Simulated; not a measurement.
# Ce2N6Ti8, r2SCAN: a self-consistent calculation at fixed positions

Program: an electronic-structure code (development build), plane waves with its own PAW datasets. The cell is a known structure type with other elements put in, at an estimated volume. It was generated, and needn't be a real material.

## Input

Lengths are in Å, energies in eV and positions fractional. Keys for the starting density, mixing and convergence are left out.

```yaml
crystal:
  lattice:
    - [1.582222, 2.740487, 0.0]
    - [-1.582222, 2.740487, 0.0]
    - [0.0, 0.0, 24.752708]
  atoms:
    - { symbol: Ce, position: [0.3333, 0.3334, 0.25] }
    - { symbol: Ce, position: [0.6666, 0.6667, 0.75] }
    - { symbol: "N", position: [0.0, 0.0, 0.0] }
    - { symbol: "N", position: [0.0, 0.0, 0.5] }
    - { symbol: Ti, position: [0.0, 0.0, 0.1547] }
    - { symbol: Ti, position: [0.0, 0.0, 0.6547] }
    - { symbol: Ti, position: [0.0, 0.0, 0.3453] }
    - { symbol: Ti, position: [0.0, 0.0, 0.8453] }
    - { symbol: Ti, position: [0.3333, 0.3334, 0.0542] }
    - { symbol: Ti, position: [0.6666, 0.6667, 0.5542] }
    - { symbol: Ti, position: [0.3333, 0.3334, 0.4458] }
    - { symbol: Ti, position: [0.6667, 0.6667, 0.9458] }
    - { symbol: "N", position: [0.6667, 0.6666, 0.10496] }
    - { symbol: "N", position: [0.3334, 0.3333, 0.60496] }
    - { symbol: "N", position: [0.6667, 0.6666, 0.39504] }
    - { symbol: "N", position: [0.3333, 0.3333, 0.89504] }
kpoints:
  mp_grid: { grid: [7, 7, 1], shift: [0.0, 0.0, 0.0] }
magnetization:
  spin_polarized: false
scf:
  occupations: { method: fermi_dirac, width: 0.0468 }
  lower_state_search: standard
hamiltonian:
  pseudopotentials: { kind: paw }
  xc: r2scan
basis:
  ecutwfc: 500
```

## Result

- Free energy: -35542.9220 eV per cell, -2221.4326 eV per atom (its zero depends on the PAW datasets)
- Energy extrapolated to zero smearing: -35542.8825 eV per cell
- Valence electrons: 150
- k-points at the start of the run: 25
- Spin: not polarised

Electrons near each atom are the smooth valence density's integral over a sphere (radii in Å: Ce 1.40, N 1.02, Ti 1.40). The spheres may overlap, only waves up to 11 Å⁻¹ are summed, and the values aren't ionic charges.

| Atom | Electrons |
|---|---|
| Ce 1 | 9.80 |
| Ce 2 | 9.80 |
| N 3 | 4.85 |
| N 4 | 4.85 |
| Ti 5 | 11.03 |
| Ti 6 | 11.03 |
| Ti 7 | 11.03 |
| Ti 8 | 11.03 |
| Ti 9 | 10.99 |
| Ti 10 | 10.99 |
| Ti 11 | 10.99 |
| Ti 12 | 10.99 |
| N 13 | 4.90 |
| N 14 | 4.90 |
| N 15 | 4.90 |
| N 16 | 4.90 |

Long-wave Fourier components of the smooth valence density, as its integral over the cell times exp(-iG·r), in electrons:

| h k l | d, Å | Re | Im |
|---|---|---|---|
| 0 0 2 | 12.376 | 11.1 | 0.00 |
| 0 0 4 | 6.188 | -10.0 | 0.00 |
| 0 0 6 | 4.125 | -1.00 | 0.00 |
| 0 0 8 | 3.094 | -0.82 | 0.00 |
| 0 1 0 | 2.740 | 9.79 | 0.00 |
| 1 0 0 | 2.740 | 9.79 | 0.00 |
| 1 1 0 | 2.740 | 9.79 | 0.00 |
| 0 1 1 | 2.724 | -7.56 | 0.01 |
| 0 1 -1 | 2.724 | 7.56 | -0.01 |
| 1 0 1 | 2.724 | -7.55 | 0.00 |
| 1 0 -1 | 2.724 | 7.56 | 0.01 |
| 1 1 1 | 2.724 | 7.55 | 0.00 |
| 1 1 -1 | 2.724 | -7.56 | 0.00 |
| 0 1 2 | 2.676 | -11.6 | 0.00 |

This state isn't known to be the ground state.
